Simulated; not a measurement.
# TaAs, r2SCAN +U: a self-consistent calculation at fixed positions

Program: an electronic-structure code (development build), plane waves with its own PAW datasets. The cell is a known structure type with other elements put in, then strained and with its atoms displaced. It was generated, and needn't be a real material.

## Input

Lengths are in Å, energies in eV and positions fractional. Keys for the starting density, mixing and convergence are left out.

```yaml
crystal:
  lattice:
    - [0.070637, 2.709828, 2.594417]
    - [2.707952, 0.025794, 2.63926]
    - [2.721244, 2.767962, 0.012503]
  atoms:
    - { symbol: Ta, position: [0.523235, 0.475747, 0.469953] }
    - { symbol: As, position: [0.02207, 0.120836, 0.960617] }
kpoints:
  mp_grid: { grid: [6, 6, 6], shift: [0.5, 0.5, 0.0] }
magnetization:
  spin_polarized: false
scf:
  occupations: { method: fermi_dirac }
  lower_state_search: "off"
hamiltonian:
  pseudopotentials: { kind: paw }
  xc: r2scan
  hubbard:
    projectors: all-electron-ortho-atomic
    sites: [{ species: As, l: p, u_eff: 6.19 }]
basis:
  ecutwfc: 500
```

## Result

- Free energy: -14803.4930 eV per cell, -7401.7465 eV per atom (its zero depends on the PAW datasets)
- Energy extrapolated to zero smearing: -14803.4673 eV per cell
- Valence electrons: 28
- k-points at the start of the run: 108
- Spin: not polarised

Electrons near each atom are the smooth valence density's integral over a sphere (radii in Å: Ta 1.40, As 1.40). The spheres may overlap, only waves up to 11 Å⁻¹ are summed, and the values aren't ionic charges.

| Atom | Electrons |
|---|---|
| Ta 1 | 11.27 |
| As 2 | 14.88 |

Eigenvalues of the Hubbard occupation matrices (for one spin):

- As 2 4p: 0.65 0.65 0.67

Long-wave Fourier components of the smooth valence density, as its integral over the cell times exp(-iG·r), in electrons:

| h k l | d, Å | Re | Im |
|---|---|---|---|
| 1 1 1 | 3.125 | 1.58 | -7.75 |
| 0 0 1 | 3.104 | 3.43 | 1.29 |
| 0 1 0 | 3.087 | 0.81 | -8.27 |
| 1 0 0 | 3.017 | 3.62 | -0.46 |
| 1 0 1 | 2.725 | 15.2 | 1.28 |
| 0 1 1 | 2.678 | 13.4 | -2.64 |
| 1 1 0 | 2.610 | 11.1 | -7.06 |
| 1 1 2 | 1.940 | 9.41 | -1.52 |
| 0 1 -1 | 1.897 | 6.69 | -5.85 |
| 1 2 1 | 1.890 | 3.94 | -5.59 |
| 1 -1 0 | 1.881 | 8.38 | 3.02 |
| 2 1 1 | 1.873 | 7.69 | -4.60 |
| 1 0 -1 | 1.849 | 8.67 | -3.39 |
| 1 0 2 | 1.651 | 3.20 | 1.49 |

This state isn't known to be the ground state.
